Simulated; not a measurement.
# O8H4P2Cs2, a composed functional: a self-consistent calculation at fixed positions

Program: an electronic-structure code (development build), plane waves with its own PAW datasets. The cell is strained, with displaced atoms. It was generated, and needn't be a real material.

## Input

Lengths are in Å, energies in eV and positions fractional. Keys for the starting density, mixing and convergence are left out.

```yaml
crystal:
  lattice:
    - [7.943501, -0.197866, 0.114343]
    - [-0.159628, 6.393009, 0.099046]
    - [-1.424919, 0.109297, 4.593755]
  atoms:
    - { symbol: O, position: [0.324621, 0.751996, 0.84132] }
    - { symbol: O, position: [0.676213, 0.24753, 0.160436] }
    - { symbol: H, position: [0.349348, 0.744869, 0.185259] }
    - { symbol: H, position: [0.649951, 0.241332, 0.801201] }
    - { symbol: P, position: [0.236193, 0.750164, 0.515786] }
    - { symbol: P, position: [0.767486, 0.252468, 0.472275] }
    - { symbol: O, position: [0.389349, 0.753108, 0.379774] }
    - { symbol: O, position: [0.614661, 0.245714, 0.610396] }
    - { symbol: H, position: [0.997701, 0.496855, 0.494278] }
    - { symbol: H, position: [0.995953, 0.995913, 0.506995] }
    - { symbol: O, position: [0.110638, 0.559709, 0.407896] }
    - { symbol: O, position: [0.87077, 0.049927, 0.581011] }
    - { symbol: O, position: [0.866333, 0.44516, 0.580447] }
    - { symbol: O, position: [0.123531, 0.944504, 0.410018] }
    - { symbol: Cs, position: [0.27595, 0.248452, 0.039458] }
    - { symbol: Cs, position: [0.734703, 0.745999, 0.960362] }
kpoints:
  mp_grid: { grid: [3, 3, 4], shift: [0.5, 0.0, 0.5] }
magnetization:
  spin_polarized: false
scf:
  occupations: { method: fermi_dirac }
  lower_state_search: "off"
hamiltonian:
  pseudopotentials: { kind: paw }
  xc:
    exchange: { pbe: { weight: 1.0, kappa: 0.469, mu: 0.1695 } }
    correlation: lyp
basis:
  ecutwfc: 420
```

## Result

- Free energy: -17281.7313 eV per cell, -1080.1082 eV per atom (its zero depends on the PAW datasets)
- Energy extrapolated to zero smearing: -17281.7313 eV per cell
- Valence electrons: 80
- k-points at the start of the run: 18
- Spin: not polarised

Electrons near each atom are the smooth valence density's integral over a sphere (radii in Å: O 0.95, H 0.66, P 1.39, Cs 1.40). The spheres may overlap, only waves up to 11 Å⁻¹ are summed, and the values aren't ionic charges.

| Atom | Electrons |
|---|---|
| O 1 | 5.88 |
| O 2 | 5.94 |
| H 3 | 1.25 |
| H 4 | 1.32 |
| P 5 | 9.76 |
| P 6 | 10.50 |
| O 7 | 6.12 |
| O 8 | 6.15 |
| H 9 | 0.84 |
| H 10 | 0.72 |
| O 11 | 5.96 |
| O 12 | 5.92 |
| O 13 | 6.02 |
| O 14 | 5.90 |
| Cs 15 | 6.66 |
| Cs 16 | 6.66 |

Long-wave Fourier components of the smooth valence density, as its integral over the cell times exp(-iG·r), in electrons:

| h k l | d, Å | Re | Im |
|---|---|---|---|
| 1 0 0 | 7.617 | 2.02 | 1.00 |
| 0 1 0 | 6.385 | 0.43 | 0.33 |
| 1 -1 0 | 4.988 | -18.5 | -1.28 |
| 1 1 0 | 4.803 | 17.7 | 0.14 |
| 0 0 1 | 4.612 | -16.8 | -1.05 |
| 1 0 -1 | 4.553 | -6.05 | -0.60 |
| 2 0 0 | 3.808 | -16.5 | 0.70 |
| 1 -1 -1 | 3.807 | 17.9 | -0.27 |
| 0 1 1 | 3.797 | -0.32 | 0.27 |
| 0 1 -1 | 3.683 | -0.25 | 0.03 |
| 1 1 -1 | 3.615 | -16.4 | 0.23 |
| 1 0 1 | 3.530 | -17.6 | -1.50 |
| 2 0 -1 | 3.452 | -0.22 | 1.27 |
| 2 -1 0 | 3.328 | 8.83 | -0.89 |

This state isn't known to be the ground state.
